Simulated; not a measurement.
# NiSi3Cd4, LDA +U: a self-consistent calculation at fixed positions

Program: an electronic-structure code (development build), plane waves with its own PAW datasets. The cell is a known structure type with other elements put in, at an estimated volume. It was generated, and needn't be a real material.

## Input

Lengths are in Å, energies in eV and positions fractional. Keys for the starting density, mixing and convergence are left out.

```yaml
crystal:
  lattice:
    - [0.0, 5.454545, 0.0]
    - [5.454545, 0.0, 0.0]
    - [2.727273, 2.727273, -5.470614]
  atoms:
    - { symbol: Ni, position: [0.0, 0.0, 0.0] }
    - { symbol: Si, position: [0.5, 0.5, 0.0] }
    - { symbol: Cd, position: [0.6386, 0.1242, 0.2372] }
    - { symbol: Cd, position: [0.8758, 0.8758, 0.7628] }
    - { symbol: Cd, position: [0.1242, 0.6386, 0.2372] }
    - { symbol: Cd, position: [0.3614, 0.3614, 0.7628] }
    - { symbol: Si, position: [0.25, 0.75, 0.5] }
    - { symbol: Si, position: [0.75, 0.25, 0.5] }
kpoints:
  mp_grid: { grid: [4, 4, 4], shift: [0.0, 0.0, 0.5] }
magnetization:
  spin_polarized: false
scf:
  occupations: { method: fermi_dirac }
  lower_state_search: "off"
hamiltonian:
  pseudopotentials: { kind: paw }
  xc: lda
  hubbard:
    projectors: all-electron-ortho-atomic
    sites: [{ species: Ni, l: d, u: 5.45, j: 0.88 }]
basis:
  ecutwfc: 420
```

## Result

- Free energy: -40060.9255 eV per cell, -5007.6157 eV per atom (its zero depends on the PAW datasets)
- Energy extrapolated to zero smearing: -40060.8349 eV per cell
- Valence electrons: 110
- k-points at the start of the run: 11
- Spin: not polarised

Electrons near each atom are the smooth valence density's integral over a sphere (radii in Å: Ni 1.38, Si 1.40, Cd 1.40). The spheres may overlap, only waves up to 11 Å⁻¹ are summed, and the values aren't ionic charges.

| Atom | Electrons |
|---|---|
| Ni 1 | 18.17 |
| Si 2 | 3.58 |
| Cd 3 | 19.20 |
| Cd 4 | 19.20 |
| Cd 5 | 19.20 |
| Cd 6 | 19.20 |
| Si 7 | 3.45 |
| Si 8 | 3.45 |

Eigenvalues of the Hubbard occupation matrices (for one spin):

- Ni 1 3d: 0.92 0.92 0.93 0.94 0.95

Long-wave Fourier components of the smooth valence density, as its integral over the cell times exp(-iG·r), in electrons:

| h k l | d, Å | Re | Im |
|---|---|---|---|
| 0 0 1 | 5.471 | 19.4 | 0.00 |
| 1 0 0 | 4.882 | 15.9 | 0.00 |
| 0 1 0 | 4.882 | 15.9 | 0.00 |
| 0 1 1 | 4.882 | 15.9 | 0.00 |
| 1 0 1 | 4.882 | 15.9 | 0.00 |
| 1 1 1 | 3.857 | 13.5 | 0.00 |
| 1 -1 0 | 3.857 | 13.5 | 0.00 |
| 1 1 0 | 3.152 | 17.6 | 55.1 |
| 1 -1 -1 | 3.152 | 17.6 | -55.1 |
| 1 1 2 | 3.152 | 17.6 | -55.1 |
| 1 -1 1 | 3.152 | 17.6 | 55.1 |
| 1 0 -1 | 3.032 | 11.2 | 0.00 |
| 0 1 2 | 3.032 | 11.2 | 0.00 |
| 0 1 -1 | 3.032 | 11.2 | 0.00 |

This state isn't known to be the ground state.
